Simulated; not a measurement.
# ZnI2, a composed functional: a self-consistent calculation at fixed positions

Program: an electronic-structure code (development build), plane waves with its own PAW datasets. The cell is a known structure type with other elements put in, at an estimated volume. It was generated, and needn't be a real material.

## Input

Lengths are in Å, energies in eV and positions fractional. Keys for the starting density, mixing and convergence are left out.

```yaml
crystal:
  lattice:
    - [4.235868, 0.0, 0.0]
    - [-2.117934, 3.66837, 0.0]
    - [0.0, -2.445576, 6.746409]
  atoms:
    - { symbol: Zn, position: [0.0, 0.0, 0.0] }
    - { symbol: I, position: [0.25, 0.5, 0.75] }
    - { symbol: I, position: [0.75, 0.5, 0.25] }
kpoints:
  mp_grid: { grid: [5, 5, 3], shift: [0.0, 0.0, 0.0] }
magnetization:
  spin_polarized: false
scf:
  occupations: { method: fermi_dirac }
  lower_state_search: "off"
hamiltonian:
  pseudopotentials: { kind: paw }
  xc: { exchange: { rpbe: 0.28, pbe: 0.72 }, correlation: vwn5 }
basis:
  ecutwfc: 420
```

## Result

- Free energy: -18509.4217 eV per cell, -6169.8072 eV per atom (its zero depends on the PAW datasets)
- Energy extrapolated to zero smearing: -18509.4216 eV per cell
- Valence electrons: 46
- k-points at the start of the run: 24
- Spin: not polarised

Electrons near each atom are the smooth valence density's integral over a sphere (radii in Å: Zn 1.40, I 1.40). The spheres may overlap, only waves up to 11 Å⁻¹ are summed, and the values aren't ionic charges.

| Atom | Electrons |
|---|---|
| Zn 1 | 10.85 |
| I 2 | 15.09 |
| I 3 | 15.09 |

Long-wave Fourier components of the smooth valence density, as the integral over the cell of the density times exp(-iG·r), in electrons:

| h k l | d, Å | Re | Im |
|---|---|---|---|
| 0 0 1 | 6.746 | 10.9 | 0.00 |
| 1 0 0 | 3.610 | 9.13 | 0.00 |
| 1 -1 0 | 3.610 | 9.13 | 0.00 |
| 0 1 -1 | 3.610 | 9.13 | 0.00 |
| 1 0 -1 | 3.449 | -13.7 | 0.00 |
| 1 -1 1 | 3.449 | -13.7 | 0.00 |
| 0 1 0 | 3.449 | -13.7 | 0.00 |
| 0 0 2 | 3.373 | -13.4 | 0.00 |
| 0 1 -2 | 2.970 | 28.4 | 0.00 |
| 1 0 1 | 2.970 | 28.4 | 0.00 |
| 1 -1 -1 | 2.970 | 28.4 | 0.00 |
| 0 1 1 | 2.718 | 7.86 | 0.00 |
| 1 0 -2 | 2.718 | 7.86 | 0.00 |
| 1 -1 2 | 2.718 | 7.86 | 0.00 |

This state isn't known to be the ground state.
